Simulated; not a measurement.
# SrHfSn3, PBE: a self-consistent calculation at fixed positions

Program: an electronic-structure code (development build), plane waves with its own PAW datasets. The cell is disordered. It was generated, and needn't be a real material.

## Input

Lengths are in Å, energies in eV and positions fractional. Keys for the starting density, mixing and convergence are left out.

```yaml
crystal:
  lattice:
    - [5.073047, -0.139251, 0.604395]
    - [-0.418539, 4.902008, -0.066281]
    - [-0.772554, 0.355707, 5.047473]
  atoms:
    - { symbol: Sr, position: [0.192484, 0.140277, 0.996529] }
    - { symbol: Hf, position: [0.179502, 0.621484, 0.460632] }
    - { symbol: Sn, position: [0.719831, 0.744578, 0.737019] }
    - { symbol: Sn, position: [0.587408, 0.246348, 0.554678] }
    - { symbol: Sn, position: [0.672516, 0.868962, 0.222813] }
kpoints:
  mp_grid: { grid: [4, 4, 4], shift: [0.5, 0.0, 0.0] }
magnetization:
  spin_polarized: false
scf:
  occupations: { method: fermi_dirac }
  lower_state_search: "off"
hamiltonian:
  pseudopotentials: { kind: paw }
  xc: pbe
basis:
  ecutwfc: 420
```

## Result

- Free energy: -37335.6752 eV per cell, -7467.1350 eV per atom (its zero depends on the PAW datasets)
- Energy extrapolated to zero smearing: -37335.6151 eV per cell
- Valence electrons: 78
- k-points at the start of the run: 32
- Spin: not polarised

Electrons near each atom are the smooth valence density's integral over a sphere (radii in Å: Sr 1.40, Hf 1.40, Sn 1.40). The spheres may overlap, only waves up to 11 Å⁻¹ are summed, and the values aren't ionic charges.

| Atom | Electrons |
|---|---|
| Sr 1 | 8.19 |
| Hf 2 | 23.89 |
| Sn 3 | 12.63 |
| Sn 4 | 12.53 |
| Sn 5 | 12.64 |

Long-wave Fourier components of the smooth valence density, as its integral over the cell times exp(-iG·r), in electrons:

| h k l | d, Å | Re | Im |
|---|---|---|---|
| 0 0 1 | 5.105 | -23.9 | -1.34 |
| 1 0 0 | 5.076 | -5.00 | 0.16 |
| 0 1 0 | 4.878 | -3.79 | 17.8 |
| 1 -1 0 | 3.730 | -5.30 | 7.57 |
| 1 0 -1 | 3.650 | 7.79 | 9.77 |
| 0 1 1 | 3.648 | 22.2 | -11.1 |
| 1 0 1 | 3.551 | -5.82 | 5.64 |
| 0 1 -1 | 3.417 | 13.6 | -4.72 |
| 1 1 0 | 3.337 | -9.45 | 21.1 |
| 1 -1 -1 | 3.118 | 14.2 | -7.95 |
| 1 -1 1 | 2.916 | 33.3 | 7.92 |
| 1 1 1 | 2.828 | -6.18 | -25.1 |
| 1 1 -1 | 2.760 | -16.5 | -24.1 |
| 0 0 2 | 2.552 | 9.12 | -0.47 |

This state isn't known to be the ground state.
